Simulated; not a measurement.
# Pr2O4, PBE +U: a self-consistent calculation at fixed positions

Program: an electronic-structure code (development build), plane waves with its own PAW datasets. The cell is a known structure type with other elements put in, at an estimated volume. It was generated, and needn't be a real material.

## Input

Lengths are in Å, energies in eV and positions fractional. Keys for the starting density, mixing and convergence are left out.

```yaml
crystal:
  lattice:
    - [2.66400519, 2.66400519, 0.0]
    - [-2.66400519, 2.66400519, 0.0]
    - [0.0, 0.0, 5.32801037]
  atoms:
    - { symbol: Pr, position: [0.0, 0.0, 0.0], spin: 1.0 }
    - { symbol: Pr, position: [0.5, 0.5, 0.5], spin: 1.0 }
    - { symbol: O, position: [0.5, 0.0, 0.25] }
    - { symbol: O, position: [0.0, 0.5, 0.75] }
    - { symbol: O, position: [0.5, 0.0, 0.75] }
    - { symbol: O, position: [0.0, 0.5, 0.25] }
kpoints:
  mp_grid: { grid: [5, 5, 4], shift: [0.0, 0.0, 0.5] }
magnetization:
  spin_polarized: true
scf:
  occupations: { method: fermi_dirac, width: 0.0367 }
hamiltonian:
  pseudopotentials: { kind: paw }
  xc: pbe
  hubbard:
    projectors: all-electron-ortho-atomic
    sites: [{ species: Pr, l: f, u_eff: 6.95 }]
basis:
  ecutwfc: 420
```

## Result

- Free energy: -16142.5180 eV per cell, -2690.4197 eV per atom (its zero depends on the PAW datasets)
- Energy extrapolated to zero smearing: -16142.5180 eV per cell
- Valence electrons: 50
- k-points at the start of the run: 50 (the crystal's symmetry wasn't imposed)
- Spin: collinear
- Total spin moment of the cell: about 2.0 μB

Electrons near each atom are the smooth valence density's integral over a sphere (radii in Å: Pr 1.40, O 0.95). The spheres may overlap, only waves up to 11 Å⁻¹ are summed, and the values aren't ionic charges. The spin moments are the program's own, from other spheres that don't overlap.

| Atom | Electrons | Spin moment, μB |
|---|---|---|
| Pr 1 | 10.51 | 1.08 |
| Pr 2 | 10.51 | 1.08 |
| O 3 | 5.75 | -0.07 |
| O 4 | 5.75 | -0.07 |
| O 5 | 5.75 | -0.07 |
| O 6 | 5.75 | -0.07 |

Long-wave Fourier components of the smooth valence density, as its integral over the cell times exp(-iG·r), in electrons:

| h k l | d, Å | Re | Im |
|---|---|---|---|
| 0 1 1 | 3.076 | 11.4 | 0.00 |
| 0 1 -1 | 3.076 | 11.3 | 0.00 |
| 1 0 1 | 3.076 | 11.4 | 0.00 |
| 1 0 -1 | 3.076 | 11.3 | 0.00 |
| 1 1 0 | 2.664 | -7.78 | 0.00 |
| 1 -1 0 | 2.664 | -7.77 | 0.00 |
| 0 0 2 | 2.664 | -7.77 | 0.00 |
| 0 2 0 | 1.884 | 14.7 | 0.00 |
| 2 0 0 | 1.884 | 14.7 | 0.00 |
| 1 1 2 | 1.884 | 14.7 | 0.00 |
| 1 1 -2 | 1.884 | 14.7 | 0.00 |
| 1 -1 2 | 1.884 | 14.7 | 0.00 |
| 1 -1 -2 | 1.884 | 14.7 | 0.00 |
| 0 2 1 | 1.776 | -0.03 | 0.00 |

This state isn't known to be the ground state. An open f shell has many self-consistent states, and a run often ends in a higher one.
